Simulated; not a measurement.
# LaO6Ba2Ru, a composed functional: a self-consistent calculation at fixed positions

Program: an electronic-structure code (development build), plane waves with its own PAW datasets. The cell is strained, with displaced atoms. It was generated, and needn't be a real material.

## Input

Lengths are in Å, energies in eV and positions fractional. Keys for the starting density, mixing and convergence are left out.

```yaml
crystal:
  lattice:
    - [2.860541, 3.034483, 4.197464]
    - [2.877836, -3.021924, 4.19335]
    - [5.863976, -0.014145, -0.054905]
  atoms:
    - { symbol: La, position: [0.496836, 0.498051, 0.992455] }
    - { symbol: O, position: [0.201222, 0.76448, 0.293525] }
    - { symbol: O, position: [0.778514, 0.278465, 0.685826] }
    - { symbol: O, position: [0.814192, 0.254836, 0.226262] }
    - { symbol: O, position: [0.205246, 0.743519, 0.765592] }
    - { symbol: Ba, position: [0.747645, 0.7483, 0.251005] }
    - { symbol: Ba, position: [0.231998, 0.259742, 0.750676] }
    - { symbol: Ru, position: [0.006574, 0.012236, 0.502637] }
    - { symbol: O, position: [0.279073, 0.167035, 0.275702] }
    - { symbol: O, position: [0.731229, 0.82829, 0.716461] }
kpoints:
  mp_grid: { grid: [4, 4, 4], shift: [0.5, 0.5, 0.5] }
magnetization:
  spin_polarized: false
scf:
  occupations: { method: fermi_dirac }
  lower_state_search: "off"
hamiltonian:
  pseudopotentials: { kind: paw }
  xc: { exchange: b88, correlation: vwn5 }
basis:
  ecutwfc: 420
```

## Result

- Free energy: -27828.3527 eV per cell, -2782.8353 eV per atom (its zero depends on the PAW datasets)
- Energy extrapolated to zero smearing: -27828.2171 eV per cell
- Valence electrons: 83
- k-points at the start of the run: 32
- Spin: not polarised

Electrons near each atom are the smooth valence density's integral over a sphere (radii in Å: La 1.40, O 0.95, Ba 1.40, Ru 1.40). The spheres may overlap, only waves up to 11 Å⁻¹ are summed, and the values aren't ionic charges.

| Atom | Electrons |
|---|---|
| La 1 | 8.56 |
| O 2 | 5.72 |
| O 3 | 5.77 |
| O 4 | 5.72 |
| O 5 | 5.76 |
| Ba 6 | 7.41 |
| Ba 7 | 7.40 |
| Ru 8 | 16.09 |
| O 9 | 5.79 |
| O 10 | 5.71 |

Long-wave Fourier components of the smooth valence density, as the integral over the cell of the density times exp(-iG·r), in electrons:

| h k l | d, Å | Re | Im |
|---|---|---|---|
| 1 0 0 | 4.930 | 10.8 | -0.59 |
| 0 1 0 | 4.913 | 9.48 | -0.86 |
| 0 0 1 | 4.871 | -9.83 | 0.29 |
| 1 1 1 | 4.762 | -10.4 | 2.25 |
| 0 1 1 | 4.223 | -17.7 | -1.04 |
| 1 1 0 | 4.222 | 17.2 | -2.73 |
| 1 0 1 | 4.201 | -17.3 | -0.75 |
| 1 -1 0 | 3.028 | 10.3 | -0.55 |
| 1 0 -1 | 3.016 | -11.9 | 0.04 |
| 0 1 -1 | 3.000 | -12.7 | 2.27 |
| 2 1 1 | 2.956 | -12.2 | -0.85 |
| 1 2 1 | 2.956 | -12.5 | 0.62 |
| 1 1 2 | 2.931 | 11.4 | -0.88 |
| 1 -1 -1 | 2.579 | -0.17 | 0.09 |

This state isn't known to be the ground state.
